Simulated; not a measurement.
# Pd2LaGa3, PBE: a self-consistent calculation at fixed positions

Program: an electronic-structure code (development build), plane waves with its own PAW datasets. The cell is a known structure type with other elements put in, then strained and with its atoms displaced. It was generated, and needn't be a real material.

## Input

Lengths are in Å, energies in eV and positions fractional. Keys for the starting density, mixing and convergence are left out.

```yaml
crystal:
  lattice:
    - [5.456304, 0.00474, -0.010199]
    - [-2.724047, 4.669025, 0.033529]
    - [-0.00804, 0.025877, 4.267225]
  atoms:
    - { symbol: Pd, position: [0.311535, 0.709215, 0.01499] }
    - { symbol: Pd, position: [0.667643, 0.332808, 0.962118] }
    - { symbol: La, position: [0.994858, 0.964066, 0.014105] }
    - { symbol: Ga, position: [0.464891, 0.967201, 0.508877] }
    - { symbol: Ga, position: [0.53099, 0.528228, 0.420769] }
    - { symbol: Ga, position: [0.977508, 0.510273, 0.532413] }
kpoints:
  mp_grid: { grid: [4, 4, 4], shift: [0.0, 0.5, 0.0] }
magnetization:
  spin_polarized: false
scf:
  occupations: { method: fermi_dirac }
  lower_state_search: "off"
hamiltonian:
  pseudopotentials: { kind: paw }
  xc: pbe
basis:
  ecutwfc: 420
```

## Result

- Free energy: -31548.1008 eV per cell, -5258.0168 eV per atom (its zero depends on the PAW datasets)
- Energy extrapolated to zero smearing: -31548.0510 eV per cell
- Valence electrons: 86
- k-points at the start of the run: 32
- Spin: not polarised

Electrons near each atom are the smooth valence density's integral over a sphere (radii in Å: Pd 1.40, La 1.40, Ga 1.40). The spheres may overlap, only waves up to 11 Å⁻¹ are summed, and the values aren't ionic charges.

| Atom | Electrons |
|---|---|
| Pd 1 | 17.61 |
| Pd 2 | 17.51 |
| La 3 | 8.32 |
| Ga 4 | 12.34 |
| Ga 5 | 12.22 |
| Ga 6 | 12.35 |

Long-wave Fourier components of the smooth valence density, as its integral over the cell times exp(-iG·r), in electrons:

| h k l | d, Å | Re | Im |
|---|---|---|---|
| 1 0 0 | 4.715 | -16.7 | 0.67 |
| 1 -1 0 | 4.708 | -23.5 | -7.91 |
| 0 1 0 | 4.671 | -15.4 | 7.97 |
| 0 0 1 | 4.267 | 4.34 | -0.86 |
| 1 -1 -1 | 3.176 | -4.75 | 6.15 |
| 0 1 1 | 3.170 | 7.66 | -0.03 |
| 1 0 1 | 3.168 | -0.79 | 2.73 |
| 1 0 -1 | 3.159 | 4.87 | -6.01 |
| 1 -1 1 | 3.147 | 2.03 | -9.35 |
| 0 1 -1 | 3.131 | -0.92 | -3.02 |
| 2 -1 0 | 2.728 | 15.0 | 5.72 |
| 1 1 0 | 2.707 | 16.0 | -7.93 |
| 1 -2 0 | 2.703 | 13.3 | 7.74 |
| 2 0 0 | 2.358 | 12.8 | 1.23 |

This state isn't known to be the ground state.
